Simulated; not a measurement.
# Rh2MnRe, r2SCAN: a self-consistent calculation at fixed positions

Program: an electronic-structure code (development build), plane waves with its own PAW datasets. The cell is a known structure type with other elements put in, then strained and with its atoms displaced. It was generated, and needn't be a real material.

## Input

Lengths are in Å, energies in eV and positions fractional. Keys for the starting density, mixing and convergence are left out.

```yaml
crystal:
  lattice:
    - [0.020544, 2.863042, 3.05309]
    - [2.888584, 0.075082, 2.998552]
    - [2.993325, 2.913244, -0.029659]
  atoms:
    - { symbol: Rh, position: [0.225232, 0.268627, 0.22936] }
    - { symbol: Rh, position: [0.729201, 0.707628, 0.808398] }
    - { symbol: Mn, position: [0.08004, 0.992651, 0.942448] }
    - { symbol: Re, position: [0.541984, 0.486161, 0.481207] }
kpoints:
  mp_grid: { grid: [5, 5, 5], shift: [0.5, 0.0, 0.5] }
magnetization:
  spin_polarized: false
scf:
  occupations: { method: fermi_dirac }
  lower_state_search: "off"
hamiltonian:
  pseudopotentials: { kind: paw }
  xc: r2scan
basis:
  ecutwfc: 500
```

## Result

- Free energy: -27612.3422 eV per cell, -6903.0856 eV per atom (its zero depends on the PAW datasets)
- Energy extrapolated to zero smearing: -27612.2571 eV per cell
- Valence electrons: 64
- k-points at the start of the run: 63
- Spin: not polarised

Electrons near each atom are the smooth valence density's integral over a sphere (radii in Å: Rh 1.40, Mn 1.40, Re 1.40). The spheres may overlap, only waves up to 11 Å⁻¹ are summed, and the values aren't ionic charges.

| Atom | Electrons |
|---|---|
| Rh 1 | 16.96 |
| Rh 2 | 17.05 |
| Mn 3 | 15.34 |
| Re 4 | 14.14 |

Long-wave Fourier components of the smooth valence density, as its integral over the cell times exp(-iG·r), in electrons:

| h k l | d, Å | Re | Im |
|---|---|---|---|
| 0 0 1 | 3.463 | 7.03 | 2.21 |
| 1 1 1 | 3.420 | 0.23 | -0.66 |
| 1 0 0 | 3.381 | 1.17 | -2.95 |
| 0 1 0 | 3.301 | -2.38 | -0.62 |
| 1 1 0 | 3.040 | -3.13 | -10.8 |
| 0 1 1 | 2.928 | -3.66 | 6.70 |
| 1 0 1 | 2.849 | -2.13 | -3.07 |
| 1 0 -1 | 2.139 | 23.7 | -4.28 |
| 2 1 1 | 2.088 | 24.8 | -2.54 |
| 1 1 2 | 2.087 | 25.8 | 2.08 |
| 1 2 1 | 2.079 | 26.4 | 2.17 |
| 0 1 -1 | 2.069 | 24.5 | -0.13 |
| 1 -1 0 | 1.999 | 23.5 | -4.54 |
| 1 1 -1 | 1.833 | -3.47 | -5.46 |

This state isn't known to be the ground state.
